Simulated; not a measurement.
# Ge2V6, a composed functional: a self-consistent calculation at fixed positions

Program: an electronic-structure code (development build), plane waves with its own PAW datasets. The cell matches entry 1538282 of the Crystallography Open Database, at 1.056 times its volume per atom.

## Input

Lengths are in Å, energies in eV and positions fractional. Keys for the starting density, mixing and convergence are left out.

```yaml
crystal:
  lattice:
    - [4.847711, 0.0, 0.0]
    - [0.0, 4.847711, 0.0]
    - [0.0, 0.0, 4.847711]
  atoms:
    - { symbol: Ge, position: [0.0, 0.0, 0.0] }
    - { symbol: Ge, position: [0.5, 0.5, 0.5] }
    - { symbol: V, position: [0.25, 0.0, 0.5] }
    - { symbol: V, position: [0.5, 0.75, 0.0] }
    - { symbol: V, position: [0.75, 0.0, 0.5] }
    - { symbol: V, position: [0.5, 0.25, 0.0] }
    - { symbol: V, position: [0.0, 0.5, 0.75] }
    - { symbol: V, position: [0.0, 0.5, 0.25] }
kpoints:
  mp_grid: { grid: [2, 2, 2], shift: [0, 0, 0] }
magnetization:
  spin_polarized: false
scf:
  occupations: { method: fermi_dirac, width: 0.0383 }
hamiltonian:
  pseudopotentials: { kind: paw }
  xc:
    exchange: hjs_pbesol
    correlation: pbesol
    exx: { coeff: 0.348, omega: 0.295 }
basis:
  ecutwfc: 420
```

## Result

The hybrid ran on the mesh above. Its free energy and density were then corrected to a 4×4×4 mesh, by adding the change that a PBEsol run showed between the two meshes.

- Free energy: -25911.1171 eV per cell, -3238.8896 eV per atom (its zero depends on the PAW datasets)
- Valence electrons: 106
- k-points at the start of the run: 4
- Spin: not polarised

Electrons near each atom are the smooth valence density's integral over a sphere (radii in Å: Ge 1.40, V 1.40). The spheres may overlap, only waves up to 11 Å⁻¹ are summed, and the values aren't ionic charges.

| Atom | Electrons |
|---|---|
| Ge 1 | 13.33 |
| Ge 2 | 13.33 |
| V 3 | 12.38 |
| V 4 | 12.38 |
| V 5 | 12.38 |
| V 6 | 12.38 |
| V 7 | 12.38 |
| V 8 | 12.38 |

Long-wave Fourier components of the smooth valence density, as its integral over the cell times exp(-iG·r), in electrons:

| h k l | d, Å | Re | Im |
|---|---|---|---|
| 0 1 1 | 3.428 | 2.52 | 0.00 |
| 0 1 -1 | 3.428 | 2.52 | 0.00 |
| 1 0 1 | 3.428 | 2.52 | 0.00 |
| 1 0 -1 | 3.428 | 2.52 | 0.00 |
| 1 1 0 | 3.428 | 2.52 | 0.00 |
| 1 -1 0 | 3.428 | 2.52 | 0.00 |
| 0 0 2 | 2.424 | 31.0 | 0.00 |
| 0 2 0 | 2.424 | 31.0 | 0.00 |
| 2 0 0 | 2.424 | 31.0 | 0.00 |
| 0 1 2 | 2.168 | 24.4 | 0.00 |
| 0 1 -2 | 2.168 | 24.4 | 0.00 |
| 0 2 1 | 2.168 | -24.4 | 0.00 |
| 0 2 -1 | 2.168 | -24.4 | 0.00 |
| 1 0 2 | 2.168 | -24.4 | 0.00 |

This state isn't known to be the ground state.
